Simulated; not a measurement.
# H4PtNa2Ru4Ge4Nd2, PBE: a self-consistent calculation at fixed positions

Program: an electronic-structure code (development build), plane waves with its own PAW datasets. The cell is a stack of two films. It was generated, and needn't be a real material.

## Input

Lengths are in Å, energies in eV and positions fractional. Keys for the starting density, mixing and convergence are left out.

```yaml
crystal:
  lattice:
    - [5.474702, 0.005254, 0.027688]
    - [-2.508622, -4.893718, -0.015799]
    - [0.057326, 0.007299, 11.574489]
  atoms:
    - { symbol: H, position: [0.484806, 0.441573, 0.216454] }
    - { symbol: H, position: [0.653942, 0.297009, 0.095034] }
    - { symbol: H, position: [0.233701, 0.863641, 0.084471] }
    - { symbol: H, position: [0.075084, 0.997141, 0.238776] }
    - { symbol: Pt, position: [0.371057, 0.166449, 0.162438] }
    - { symbol: Na, position: [0.979534, 0.508278, 0.242755] }
    - { symbol: Na, position: [0.747269, 0.803753, 0.079567] }
    - { symbol: Ru, position: [0.694883, 0.072603, 0.569969] }
    - { symbol: Ru, position: [0.187296, 0.554117, 0.877412] }
    - { symbol: Ru, position: [0.21679, 0.578622, 0.564379] }
    - { symbol: Ru, position: [0.699502, 0.067547, 0.87284] }
    - { symbol: Ge, position: [0.066193, 0.191283, 0.418574] }
    - { symbol: Ge, position: [0.559356, 0.671871, 0.729004] }
    - { symbol: Ge, position: [0.307131, 0.948891, 0.416409] }
    - { symbol: Ge, position: [0.837371, 0.471726, 0.73147] }
    - { symbol: Nd, position: [0.667564, 0.587204, 0.426631] }
    - { symbol: Nd, position: [0.194776, 0.086515, 0.728485] }
kpoints:
  mp_grid: { grid: [4, 4, 2], shift: [0.0, 0.0, 0.5] }
magnetization:
  spin_polarized: false
scf:
  occupations: { method: fermi_dirac }
  lower_state_search: "off"
hamiltonian:
  pseudopotentials: { kind: paw }
  xc: pbe
basis:
  ecutwfc: 420
```

## Result

- Free energy: -70911.4789 eV per cell, -4171.2635 eV per atom (its zero depends on the PAW datasets)
- Energy extrapolated to zero smearing: -70910.7994 eV per cell
- Valence electrons: 188
- k-points at the start of the run: 16
- Spin: not polarised

Electrons near each atom are the smooth valence density's integral over a sphere (radii in Å: H 0.66, Pt 1.40, Na 1.40, Ru 1.40, Ge 1.40, Nd 1.40). The spheres may overlap, only waves up to 11 Å⁻¹ are summed, and the values aren't ionic charges.

| Atom | Electrons |
|---|---|
| H 1 | 0.83 |
| H 2 | 0.73 |
| H 3 | 0.65 |
| H 4 | 0.68 |
| Pt 5 | 17.40 |
| Na 6 | 8.31 |
| Na 7 | 8.24 |
| Ru 8 | 15.08 |
| Ru 9 | 14.96 |
| Ru 10 | 15.19 |
| Ru 11 | 14.91 |
| Ge 12 | 13.21 |
| Ge 13 | 13.34 |
| Ge 14 | 13.12 |
| Ge 15 | 13.29 |
| Nd 16 | 11.60 |
| Nd 17 | 11.52 |

Long-wave Fourier components of the smooth valence density, as its integral over the cell times exp(-iG·r), in electrons:

| h k l | d, Å | Re | Im |
|---|---|---|---|
| 0 0 1 | 11.574 | -27.7 | 24.5 |
| 0 0 2 | 5.787 | -8.57 | 4.59 |
| 0 1 0 | 4.891 | 0.76 | -5.14 |
| 1 0 0 | 4.869 | -3.69 | -5.00 |
| 1 -1 0 | 4.683 | -12.3 | 10.4 |
| 0 1 -1 | 4.508 | 11.1 | 12.1 |
| 0 1 1 | 4.503 | -10.5 | -12.3 |
| 1 0 1 | 4.502 | -18.9 | 5.77 |
| 1 0 -1 | 4.475 | 10.2 | 8.77 |
| 1 -1 1 | 4.355 | -27.4 | -18.8 |
| 1 -1 -1 | 4.327 | 30.4 | 10.6 |
| 0 0 3 | 3.858 | -28.8 | -21.2 |
| 1 0 2 | 3.741 | 3.79 | 10.4 |
| 0 1 -2 | 3.738 | 16.3 | 4.93 |

This state isn't known to be the ground state.
